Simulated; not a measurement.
# Zn4Y2Si4, PBE: a self-consistent calculation at fixed positions

Program: an electronic-structure code (development build), plane waves with its own PAW datasets. The cell is a known structure type with other elements put in, at an estimated volume. It was generated, and needn't be a real material.

## Input

Lengths are in Å, energies in eV and positions fractional. Keys for the starting density, mixing and convergence are left out.

```yaml
crystal:
  lattice:
    - [4.127421, 0.0, 0.0]
    - [0.0, 4.127421, 0.0]
    - [0.0, 0.0, 9.852292]
  atoms:
    - { symbol: Zn, position: [0.75, 0.25, 0.0] }
    - { symbol: Zn, position: [0.25, 0.75, 0.0] }
    - { symbol: Zn, position: [0.25, 0.25, 0.626] }
    - { symbol: Zn, position: [0.75, 0.75, 0.374] }
    - { symbol: "Y", position: [0.25, 0.25, 0.252] }
    - { symbol: "Y", position: [0.75, 0.75, 0.748] }
    - { symbol: Si, position: [0.75, 0.25, 0.5] }
    - { symbol: Si, position: [0.25, 0.75, 0.5] }
    - { symbol: Si, position: [0.25, 0.25, 0.867] }
    - { symbol: Si, position: [0.75, 0.75, 0.133] }
kpoints:
  mp_grid: { grid: [4, 4, 2], shift: [0.0, 0.0, 0.5] }
magnetization:
  spin_polarized: false
scf:
  occupations: { method: fermi_dirac }
  lower_state_search: "off"
hamiltonian:
  pseudopotentials: { kind: paw }
  xc: pbe
basis:
  ecutwfc: 420
```

## Result

- Free energy: -23519.2070 eV per cell, -2351.9207 eV per atom (its zero depends on the PAW datasets)
- Energy extrapolated to zero smearing: -23519.1344 eV per cell
- Valence electrons: 86
- k-points at the start of the run: 6
- Spin: not polarised

Electrons near each atom are the smooth valence density's integral over a sphere (radii in Å: Zn 1.40, Y 1.40, Si 1.40). The spheres may overlap, only waves up to 11 Å⁻¹ are summed, and the values aren't ionic charges.

| Atom | Electrons |
|---|---|
| Zn 1 | 11.61 |
| Zn 2 | 11.61 |
| Zn 3 | 11.86 |
| Zn 4 | 11.86 |
| Y 5 | 8.92 |
| Y 6 | 8.92 |
| Si 7 | 3.50 |
| Si 8 | 3.50 |
| Si 9 | 3.59 |
| Si 10 | 3.59 |

Long-wave Fourier components of the smooth valence density, as its integral over the cell times exp(-iG·r), in electrons:

| h k l | d, Å | Re | Im |
|---|---|---|---|
| 0 0 1 | 9.852 | 4.27 | 0.00 |
| 0 0 2 | 4.926 | 8.93 | 0.00 |
| 0 1 1 | 3.807 | 3.01 | 0.00 |
| 0 1 -1 | 3.807 | -3.01 | 0.00 |
| 1 0 1 | 3.807 | 3.01 | 0.00 |
| 1 0 -1 | 3.807 | -3.01 | 0.00 |
| 0 0 3 | 3.284 | 25.9 | 0.00 |
| 0 1 2 | 3.164 | -14.5 | 0.00 |
| 0 1 -2 | 3.164 | 14.5 | 0.00 |
| 1 0 2 | 3.164 | -14.5 | 0.00 |
| 1 0 -2 | 3.164 | 14.5 | 0.00 |
| 1 1 0 | 2.918 | -10.0 | 0.00 |
| 1 -1 0 | 2.918 | 10.0 | 0.00 |
| 1 1 1 | 2.798 | 24.8 | 0.00 |

This state isn't known to be the ground state.
